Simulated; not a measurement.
# Bi2B4Br2Sr2, r2SCAN: a self-consistent calculation at fixed positions

Program: an electronic-structure code (development build), plane waves with its own PAW datasets. The cell is a known structure type with other elements put in, then strained and with its atoms displaced. It was generated, and needn't be a real material.

## Input

Lengths are in Å, energies in eV and positions fractional. Keys for the starting density, mixing and convergence are left out.

```yaml
crystal:
  lattice:
    - [5.688511, 0.010776, 0.00918]
    - [2.832275, -6.304309, -0.005954]
    - [-0.008987, -0.009284, -5.588529]
  atoms:
    - { symbol: Bi, position: [0.078201, 0.84398, 0.75207] }
    - { symbol: Bi, position: [0.911007, 0.154432, 0.240045] }
    - { symbol: B, position: [0.250795, 0.003114, 0.00322] }
    - { symbol: B, position: [0.75534, 0.003976, 0.489866] }
    - { symbol: B, position: [0.748509, 0.008225, 0.000846] }
    - { symbol: B, position: [0.250315, 0.99716, 0.505857] }
    - { symbol: Br, position: [0.744646, 0.506853, 0.756791] }
    - { symbol: Br, position: [0.25369, 0.495563, 0.248955] }
    - { symbol: Sr, position: [0.381727, 0.222578, 0.744281] }
    - { symbol: Sr, position: [0.600871, 0.785465, 0.26005] }
kpoints:
  mp_grid: { grid: [4, 3, 3], shift: [0.0, 0.5, 0.0] }
magnetization:
  spin_polarized: false
scf:
  occupations: { method: fermi_dirac, width: 0.0491 }
  lower_state_search: "off"
hamiltonian:
  pseudopotentials: { kind: paw }
  xc: r2scan
basis:
  ecutwfc: 500
```

## Result

- Free energy: -38134.4453 eV per cell, -3813.4445 eV per atom (its zero depends on the PAW datasets)
- Energy extrapolated to zero smearing: -38134.4246 eV per cell
- Valence electrons: 76
- k-points at the start of the run: 19
- Spin: not polarised

Electrons near each atom are the smooth valence density's integral over a sphere (radii in Å: Bi 1.40, B 1.15, Br 1.40, Sr 1.40). The spheres may overlap, only waves up to 11 Å⁻¹ are summed, and the values aren't ionic charges.

| Atom | Electrons |
|---|---|
| Bi 1 | 13.25 |
| Bi 2 | 13.33 |
| B 3 | 2.74 |
| B 4 | 2.79 |
| B 5 | 2.82 |
| B 6 | 2.73 |
| Br 7 | 6.13 |
| Br 8 | 6.13 |
| Sr 9 | 8.32 |
| Sr 10 | 8.34 |

Long-wave Fourier components of the smooth valence density, as its integral over the cell times exp(-iG·r), in electrons:

| h k l | d, Å | Re | Im |
|---|---|---|---|
| 0 1 0 | 6.310 | 15.9 | -0.12 |
| 0 0 1 | 5.588 | 0.45 | -0.10 |
| 1 0 0 | 5.193 | 8.54 | 0.07 |
| 1 1 0 | 5.179 | 9.71 | 0.50 |
| 0 1 1 | 4.190 | -4.99 | -1.20 |
| 0 1 -1 | 4.177 | 5.19 | -0.22 |
| 1 0 -1 | 3.812 | -8.15 | -0.37 |
| 1 1 -1 | 3.801 | 8.55 | 0.34 |
| 1 0 1 | 3.796 | 10.1 | 1.04 |
| 1 1 1 | 3.796 | -6.50 | -0.76 |
| 1 -1 0 | 3.388 | 6.33 | 0.45 |
| 1 2 0 | 3.376 | 7.83 | 0.14 |
| 0 2 0 | 3.155 | -2.93 | 0.06 |
| 1 -1 -1 | 2.903 | -28.8 | -0.98 |

This state isn't known to be the ground state.
